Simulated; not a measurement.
# F2H2Ca, PBE: a self-consistent calculation at fixed positions

Program: an electronic-structure code (development build), plane waves with its own PAW datasets. The cell is a known structure type with other elements put in, then strained and with its atoms displaced. It was generated, and needn't be a real material.

## Input

Lengths are in Å, energies in eV and positions fractional. Keys for the starting density, mixing and convergence are left out.

```yaml
crystal:
  lattice:
    - [3.854714, 0.011938, -0.027694]
    - [-1.917019, 3.247321, 0.017554]
    - [-0.037895, 0.005858, 5.266462]
  atoms:
    - { symbol: F, position: [0.325544, 0.64024, 0.755299] }
    - { symbol: F, position: [0.67714, 0.318688, 0.225278] }
    - { symbol: H, position: [0.339419, 0.676155, 0.561737] }
    - { symbol: H, position: [0.654015, 0.324896, 0.422025] }
    - { symbol: Ca, position: [0.018083, 0.004819, 0.978689] }
kpoints:
  mp_grid: { grid: [5, 6, 4], shift: [0.5, 0.5, 0.0] }
magnetization:
  spin_polarized: false
scf:
  occupations: { method: cold, width: 0.1157 }
  lower_state_search: "off"
hamiltonian:
  pseudopotentials: { kind: paw }
  xc: pbe
basis:
  ecutwfc: 420
```

## Result

- Free energy: -3464.9291 eV per cell, -692.9858 eV per atom (its zero depends on the PAW datasets)
- Energy extrapolated to zero smearing: -3464.9289 eV per cell
- Valence electrons: 26
- k-points at the start of the run: 60
- Spin: not polarised

Electrons near each atom are the smooth valence density's integral over a sphere (radii in Å: F 0.96, H 0.66, Ca 1.40). The spheres may overlap, only waves up to 11 Å⁻¹ are summed, and the values aren't ionic charges.

| Atom | Electrons |
|---|---|
| F 1 | 6.80 |
| F 2 | 6.78 |
| H 3 | 0.86 |
| H 4 | 0.83 |
| Ca 5 | 8.37 |

Long-wave Fourier components of the smooth valence density, as its integral over the cell times exp(-iG·r), in electrons:

| h k l | d, Å | Re | Im |
|---|---|---|---|
| 0 0 1 | 5.266 | 7.37 | 1.04 |
| 1 0 0 | 3.325 | 0.21 | -0.62 |
| 1 -1 0 | 3.307 | -0.41 | 0.24 |
| 0 1 0 | 3.253 | -0.50 | -0.99 |
| 1 0 -1 | 2.826 | -4.38 | -0.64 |
| 1 -1 -1 | 2.818 | 14.2 | -2.80 |
| 1 0 1 | 2.797 | 14.9 | 0.61 |
| 1 -1 1 | 2.784 | -3.96 | 1.00 |
| 0 1 1 | 2.771 | -3.81 | -1.21 |
| 0 1 -1 | 2.765 | 14.0 | -0.32 |
| 0 0 2 | 2.633 | -4.41 | 0.19 |
| 1 0 -2 | 2.076 | 5.95 | -1.72 |
| 1 -1 -2 | 2.074 | 8.43 | -2.72 |
| 1 0 2 | 2.053 | 8.16 | 1.10 |

This state isn't known to be the ground state.
